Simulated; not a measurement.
# Si8Sr6, PBE: a self-consistent calculation at fixed positions

Program: an electronic-structure code (development build), plane waves with its own PAW datasets. The cell is a known structure type with other elements put in, at an estimated volume. It was generated, and needn't be a real material.

## Input

Lengths are in Å, energies in eV and positions fractional. Keys for the starting density, mixing and convergence are left out.

```yaml
crystal:
  lattice:
    - [-7.043995, 0.0, 2.917014]
    - [0.0, 0.0, 5.834028]
    - [0.0, 8.649539, 2.917014]
  atoms:
    - { symbol: Si, position: [0.3066, 0.4442, 0.8478] }
    - { symbol: Si, position: [0.6934, 0.5986, 0.1522] }
    - { symbol: Si, position: [0.1934, 0.0008, 0.3478] }
    - { symbol: Si, position: [0.8066, 0.542, 0.6522] }
    - { symbol: Si, position: [0.8436, 0.8223, 0.0048] }
    - { symbol: Si, position: [0.1564, 0.6707, 0.9952] }
    - { symbol: Si, position: [0.6564, 0.9159, 0.5048] }
    - { symbol: Si, position: [0.3436, 0.0771, 0.4952] }
    - { symbol: Sr, position: [0.50936, 0.16984, 0.16252] }
    - { symbol: Sr, position: [0.49064, 0.84172, 0.83748] }
    - { symbol: Sr, position: [0.99064, 0.9292, 0.66252] }
    - { symbol: Sr, position: [0.00936, 0.58236, 0.33748] }
    - { symbol: Sr, position: [0.0, 0.25, 0.0] }
    - { symbol: Sr, position: [0.5, 0.5, 0.5] }
kpoints:
  mp_grid: { grid: [3, 4, 2], shift: [0.0, 0.5, 0.0] }
magnetization:
  spin_polarized: false
scf:
  occupations: { method: fermi_dirac }
  lower_state_search: "off"
hamiltonian:
  pseudopotentials: { kind: paw }
  xc: pbe
basis:
  ecutwfc: 420
```

## Result

- Free energy: -26352.6641 eV per cell, -1882.3331 eV per atom (its zero depends on the PAW datasets)
- Energy extrapolated to zero smearing: -26352.4962 eV per cell
- Valence electrons: 92
- k-points at the start of the run: 12
- Spin: not polarised

Electrons near each atom are the smooth valence density's integral over a sphere (radii in Å: Si 1.40, Sr 1.40). The spheres may overlap, only waves up to 11 Å⁻¹ are summed, and the values aren't ionic charges.

| Atom | Electrons |
|---|---|
| Si 1 | 3.45 |
| Si 2 | 3.45 |
| Si 3 | 3.45 |
| Si 4 | 3.45 |
| Si 5 | 3.72 |
| Si 6 | 3.72 |
| Si 7 | 3.72 |
| Si 8 | 3.72 |
| Sr 9 | 8.13 |
| Sr 10 | 8.13 |
| Sr 11 | 8.13 |
| Sr 12 | 8.13 |
| Sr 13 | 8.14 |
| Sr 14 | 8.14 |

Long-wave Fourier components of the smooth valence density, as its integral over the cell times exp(-iG·r), in electrons:

| h k l | d, Å | Re | Im |
|---|---|---|---|
| 1 0 1 | 5.462 | 3.30 | 0.00 |
| 1 0 -1 | 5.462 | 3.30 | 0.00 |
| 0 1 0 | 5.146 | 0.29 | 5.44 |
| 0 1 1 | 5.146 | -5.44 | 0.29 |
| 1 1 0 | 5.146 | -5.44 | 0.29 |
| 1 1 1 | 5.146 | 0.29 | 5.44 |
| 0 0 2 | 4.325 | 7.17 | 0.00 |
| 0 1 2 | 3.938 | -11.7 | -11.2 |
| 0 1 -1 | 3.938 | 11.2 | -11.7 |
| 1 1 2 | 3.938 | 11.2 | -11.7 |
| 1 1 -1 | 3.938 | -11.7 | -11.2 |
| 1 0 2 | 3.686 | 7.87 | 0.00 |
| 1 0 -2 | 3.686 | -7.87 | 0.00 |
| 1 -1 0 | 3.579 | 2.01 | -2.43 |

This state isn't known to be the ground state.
